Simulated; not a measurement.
# Si2P2Rh2, PBEsol with spin-orbit coupling: a self-consistent calculation at fixed positions

Program: an electronic-structure code (development build), plane waves with its own PAW datasets. The cell is a known structure type with other elements put in, at an estimated volume. It was generated, and needn't be a real material.

## Input

Lengths are in Å, energies in eV and positions fractional. Keys for the starting density, mixing and convergence are left out.

```yaml
crystal:
  lattice:
    - [3.34014607, 0.0, 0.0]
    - [0.0, 3.34014607, 0.0]
    - [0.0, 0.0, 7.50029417]
  atoms:
    - { symbol: Si, position: [0.0, 0.0, 0.0] }
    - { symbol: Si, position: [0.5, 0.5, 0.0] }
    - { symbol: P, position: [0.5, 0.0, 0.609] }
    - { symbol: P, position: [0.0, 0.5, 0.391] }
    - { symbol: Rh, position: [0.5, 0.0, 0.256], spin: 1, spin_axis: [0.0, 0.0, 1.0] }
    - { symbol: Rh, position: [0.0, 0.5, 0.744], spin: 1, spin_axis: [0.0, 0.0, 1.0] }
kpoints:
  mp_grid: { grid: [5, 5, 3], shift: [0.5, 0.5, 0.5] }
magnetization:
  noncollinear: true
  spin_orbit: true
scf:
  occupations: { method: fermi_dirac, width: 0.0485 }
hamiltonian:
  pseudopotentials: { kind: paw_fr }
  xc: pbesol
basis:
  ecutwfc: 420
```

## Result

- Free energy: -15404.8902 eV per cell, -2567.4817 eV per atom (its zero depends on the PAW datasets)
- Energy extrapolated to zero smearing: -15404.8696 eV per cell
- Valence electrons: 52
- k-points at the start of the run: 12
- Spin: spinor wavefunctions, with every site's spin moment under 0.01 μB

Electrons near each atom are the smooth valence density's integral over a sphere (radii in Å: Si 1.40, P 1.39, Rh 1.40). The spheres may overlap, only waves up to 11 Å⁻¹ are summed, and the values aren't ionic charges.

| Atom | Electrons |
|---|---|
| Si 1 | 3.98 |
| Si 2 | 3.98 |
| P 3 | 4.46 |
| P 4 | 4.46 |
| Rh 5 | 16.51 |
| Rh 6 | 16.51 |

Long-wave Fourier components of the smooth valence density, as its integral over the cell times exp(-iG·r), in electrons:

| h k l | d, Å | Re | Im |
|---|---|---|---|
| 0 0 1 | 7.500 | -1.19 | 0.00 |
| 0 0 2 | 3.750 | -20.4 | 0.00 |
| 0 1 1 | 3.051 | 0.00 | -19.5 |
| 0 1 -1 | 3.051 | 0.00 | 19.5 |
| 1 0 1 | 3.051 | 0.00 | 19.5 |
| 1 0 -1 | 3.051 | 0.00 | -19.5 |
| 0 0 3 | 2.500 | 4.01 | 0.00 |
| 0 1 2 | 2.494 | 0.00 | -0.67 |
| 0 1 -2 | 2.494 | 0.00 | 0.67 |
| 1 0 2 | 2.494 | 0.00 | 0.67 |
| 1 0 -2 | 2.494 | 0.00 | -0.67 |
| 1 1 0 | 2.362 | -17.6 | 0.00 |
| 1 -1 0 | 2.362 | -17.6 | 0.00 |
| 1 1 1 | 2.253 | 2.08 | 0.00 |

This state isn't known to be the ground state.
